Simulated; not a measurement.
# BaGaAg2S4, a composed functional: a self-consistent calculation at fixed positions

Program: an electronic-structure code (development build), plane waves with its own PAW datasets. The cell is a known structure type with other elements put in, at an estimated volume. It was generated, and needn't be a real material.

## Input

Lengths are in Å, energies in eV and positions fractional. Keys for the starting density, mixing and convergence are left out.

```yaml
crystal:
  lattice:
    - [-3.540345, 4.032129, 3.404732]
    - [3.540345, -4.032129, 3.404732]
    - [3.540345, 4.032129, -3.404732]
  atoms:
    - { symbol: Ba, position: [0.0, 0.0, 0.0] }
    - { symbol: Ga, position: [0.5, 0.0, 0.5] }
    - { symbol: Ag, position: [0.2041, 0.5, 0.7041] }
    - { symbol: Ag, position: [0.7959, 0.5, 0.2959] }
    - { symbol: S, position: [0.5335, 0.3959, 0.5262] }
    - { symbol: S, position: [0.8697, 0.0073, 0.4738] }
    - { symbol: S, position: [0.4665, 0.9927, 0.8624] }
    - { symbol: S, position: [0.1303, 0.6041, 0.1376] }
kpoints:
  mp_grid: { grid: [4, 4, 4], shift: [0.5, 0.5, 0.5] }
magnetization:
  spin_polarized: false
scf:
  occupations: { method: fermi_dirac }
  lower_state_search: "off"
hamiltonian:
  pseudopotentials: { kind: paw }
  xc:
    exchange: { pbe: { weight: 1.0, kappa: 0.976, mu: 0.1244 } }
    correlation: pbesol
basis:
  ecutwfc: 420
```

## Result

- Free energy: -28205.7484 eV per cell, -3525.7186 eV per atom (its zero depends on the PAW datasets)
- Energy extrapolated to zero smearing: -28205.7042 eV per cell
- Valence electrons: 85
- k-points at the start of the run: 17
- Spin: not polarised

Electrons near each atom are the smooth valence density's integral over a sphere (radii in Å: Ba 1.40, Ga 1.40, Ag 1.40, S 1.32). The spheres may overlap, only waves up to 11 Å⁻¹ are summed, and the values aren't ionic charges.

| Atom | Electrons |
|---|---|
| Ba 1 | 7.35 |
| Ga 2 | 12.08 |
| Ag 3 | 18.00 |
| Ag 4 | 18.00 |
| S 5 | 5.27 |
| S 6 | 5.27 |
| S 7 | 5.27 |
| S 8 | 5.27 |

Long-wave Fourier components of the smooth valence density, as its integral over the cell times exp(-iG·r), in electrons:

| h k l | d, Å | Re | Im |
|---|---|---|---|
| 0 0 1 | 5.321 | -17.0 | 0.00 |
| 1 -1 0 | 5.321 | -17.0 | 0.00 |
| 0 1 -1 | 5.203 | 2.04 | 0.00 |
| 1 0 0 | 5.203 | 2.04 | 0.00 |
| 0 1 0 | 4.908 | -12.9 | 0.00 |
| 1 0 -1 | 4.908 | -12.9 | 0.00 |
| 1 -1 1 | 4.032 | -17.4 | 0.00 |
| 1 -1 -1 | 3.540 | 31.9 | 0.00 |
| 1 1 -1 | 3.405 | 30.7 | 0.00 |
| 0 1 -2 | 3.116 | 33.9 | -8.56 |
| 1 0 1 | 3.116 | 33.9 | -8.56 |
| 1 -2 1 | 3.116 | 33.9 | -8.56 |
| 2 -1 0 | 3.116 | 33.9 | 8.56 |
| 0 1 1 | 2.927 | 2.54 | 5.41 |

This state isn't known to be the ground state.
